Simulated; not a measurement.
# OsCaBa2O6, PBE +U with spin-orbit coupling: a self-consistent calculation at fixed positions

Program: an electronic-structure code (development build), plane waves with its own PAW datasets. The cell is a known structure type with other elements put in, at an estimated volume. It was generated, and needn't be a real material.

## Input

Lengths are in Å, energies in eV and positions fractional. Keys for the starting density, mixing and convergence are left out.

```yaml
crystal:
  lattice:
    - [0.0, 4.19308802, 4.19308802]
    - [4.19308802, 0.0, 4.19308802]
    - [4.19308802, 4.19308802, 0.0]
  atoms:
    - { symbol: Os, position: [0.0, 0.0, 0.0] }
    - { symbol: Ca, position: [0.5, 0.5, 0.5] }
    - { symbol: Ba, position: [0.25, 0.25, 0.25] }
    - { symbol: Ba, position: [0.75, 0.75, 0.75] }
    - { symbol: O, position: [0.771876, 0.228124, 0.228124] }
    - { symbol: O, position: [0.228124, 0.771876, 0.771876] }
    - { symbol: O, position: [0.228124, 0.771876, 0.228124] }
    - { symbol: O, position: [0.771876, 0.228124, 0.771876] }
    - { symbol: O, position: [0.228124, 0.228124, 0.771876] }
    - { symbol: O, position: [0.771876, 0.771876, 0.228124] }
kpoints:
  mp_grid: { grid: [4, 4, 4], shift: [0.0, 0.0, 0.0] }
magnetization:
  noncollinear: true
  spin_orbit: true
scf:
  occupations: { method: fermi_dirac }
hamiltonian:
  pseudopotentials: { kind: paw_fr }
  xc: pbe
  hubbard:
    projectors: all-electron-ortho-atomic
    sites: [{ species: Os, l: d, u_eff: 1.44 }]
    double_counting: amf
basis:
  ecutwfc: 420
```

## Result

- Free energy: -28552.3038 eV per cell, -2855.2304 eV per atom (its zero depends on the PAW datasets)
- Energy extrapolated to zero smearing: -28552.2144 eV per cell
- Valence electrons: 82
- k-points at the start of the run: 8
- Spin: spinor wavefunctions, with every site's spin moment under 0.01 μB

Electrons near each atom are the smooth valence density's integral over a sphere (radii in Å: Os 1.40, Ca 1.40, Ba 1.40, O 0.95). The spheres may overlap, only waves up to 11 Å⁻¹ are summed, and the values aren't ionic charges.

| Atom | Electrons |
|---|---|
| Os 1 | 15.91 |
| Ca 2 | 8.80 |
| Ba 3 | 7.36 |
| Ba 4 | 7.36 |
| O 5 | 5.71 |
| O 6 | 5.71 |
| O 7 | 5.71 |
| O 8 | 5.71 |
| O 9 | 5.71 |
| O 10 | 5.71 |

Eigenvalues of the Hubbard occupation matrices (spin and orbital together):

- Os 1 5d: 0.46 0.46 0.46 0.46 0.46 0.46 0.74 0.74 0.74 0.74

Long-wave Fourier components of the smooth valence density, as its integral over the cell times exp(-iG·r), in electrons:

| h k l | d, Å | Re | Im |
|---|---|---|---|
| 0 0 1 | 4.842 | 9.12 | 0.00 |
| 0 1 0 | 4.842 | 9.12 | 0.00 |
| 1 0 0 | 4.842 | 9.12 | 0.00 |
| 1 1 1 | 4.842 | 9.12 | 0.00 |
| 0 1 1 | 4.193 | 18.5 | 0.00 |
| 1 0 1 | 4.193 | 18.5 | 0.00 |
| 1 1 0 | 4.193 | 18.5 | 0.00 |
| 0 1 -1 | 2.965 | 12.7 | 0.00 |
| 1 0 -1 | 2.965 | 12.7 | 0.00 |
| 1 1 2 | 2.965 | 12.7 | 0.00 |
| 1 2 1 | 2.965 | 12.7 | 0.00 |
| 1 -1 0 | 2.965 | 12.7 | 0.00 |
| 2 1 1 | 2.965 | 12.7 | 0.00 |
| 0 1 2 | 2.529 | 1.42 | 0.00 |

A later search on this cell and these settings reached a state 7.4 meV per atom lower, so the state above isn't the ground state.
